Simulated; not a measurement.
# NiCd2P2O8, PBE: a self-consistent calculation at fixed positions

Program: an electronic-structure code (development build), plane waves with its own PAW datasets. The cell is a known structure type with other elements put in, then strained and with its atoms displaced. It was generated, and needn't be a real material.

## Input

Lengths are in Å, energies in eV and positions fractional. Keys for the starting density, mixing and convergence are left out.

```yaml
crystal:
  lattice:
    - [4.796181, 0.00357, -0.001963]
    - [1.918554, 5.232495, -0.001399]
    - [0.42875, 1.779579, 6.451477]
  atoms:
    - { symbol: Ni, position: [0.004863, 0.96653, 0.023415] }
    - { symbol: Cd, position: [0.28488, 0.273589, 0.321461] }
    - { symbol: Cd, position: [0.696857, 0.7195, 0.672404] }
    - { symbol: P, position: [0.3827, 0.313281, 0.782615] }
    - { symbol: P, position: [0.589602, 0.728226, 0.2024] }
    - { symbol: O, position: [0.821885, 0.415601, 0.328016] }
    - { symbol: O, position: [0.181421, 0.615641, 0.700601] }
    - { symbol: O, position: [0.326814, 0.669191, 0.140343] }
    - { symbol: O, position: [0.710625, 0.293051, 0.866613] }
    - { symbol: O, position: [0.260265, 0.24069, 0.96468] }
    - { symbol: O, position: [0.77325, 0.786515, 0.004381] }
    - { symbol: O, position: [0.382807, 0.161614, 0.639625] }
    - { symbol: O, position: [0.594974, 0.840278, 0.363564] }
kpoints:
  mp_grid: { grid: [4, 4, 3], shift: [0.5, 0.0, 0.5] }
magnetization:
  spin_polarized: false
scf:
  occupations: { method: fermi_dirac }
  lower_state_search: "off"
hamiltonian:
  pseudopotentials: { kind: paw }
  xc: pbe
basis:
  ecutwfc: 420
```

## Result

- Free energy: -28396.5571 eV per cell, -2184.3505 eV per atom (its zero depends on the PAW datasets)
- Energy extrapolated to zero smearing: -28396.5384 eV per cell
- Valence electrons: 116
- k-points at the start of the run: 24
- Spin: not polarised

Electrons near each atom are the smooth valence density's integral over a sphere (radii in Å: Ni 1.38, Cd 1.40, P 1.39, O 0.95). The spheres may overlap, only waves up to 11 Å⁻¹ are summed, and the values aren't ionic charges.

| Atom | Electrons |
|---|---|
| Ni 1 | 18.22 |
| Cd 2 | 18.77 |
| Cd 3 | 18.69 |
| P 4 | 10.79 |
| P 5 | 9.85 |
| O 6 | 5.74 |
| O 7 | 5.82 |
| O 8 | 5.94 |
| O 9 | 5.77 |
| O 10 | 6.13 |
| O 11 | 5.92 |
| O 12 | 6.03 |
| O 13 | 6.10 |

Long-wave Fourier components of the smooth valence density, as its integral over the cell times exp(-iG·r), in electrons:

| h k l | d, Å | Re | Im |
|---|---|---|---|
| 0 0 1 | 6.452 | 8.99 | -1.21 |
| 0 1 0 | 5.043 | 2.51 | 3.45 |
| 0 1 1 | 4.612 | 2.70 | 0.39 |
| 1 0 0 | 4.499 | -4.88 | -1.60 |
| 1 1 0 | 4.129 | -22.9 | 1.65 |
| 1 1 1 | 3.818 | 25.2 | 5.80 |
| 1 0 -1 | 3.749 | 34.9 | 1.65 |
| 1 0 1 | 3.635 | 3.00 | -2.91 |
| 0 1 -1 | 3.543 | 27.4 | 4.33 |
| 0 0 2 | 3.226 | -6.89 | -1.88 |
| 1 1 -1 | 3.215 | 29.4 | 7.56 |
| 0 1 2 | 3.120 | 53.1 | -1.05 |
| 1 -1 0 | 2.901 | 36.9 | -1.10 |
| 1 -1 -1 | 2.837 | 2.51 | -0.14 |

This state isn't known to be the ground state.
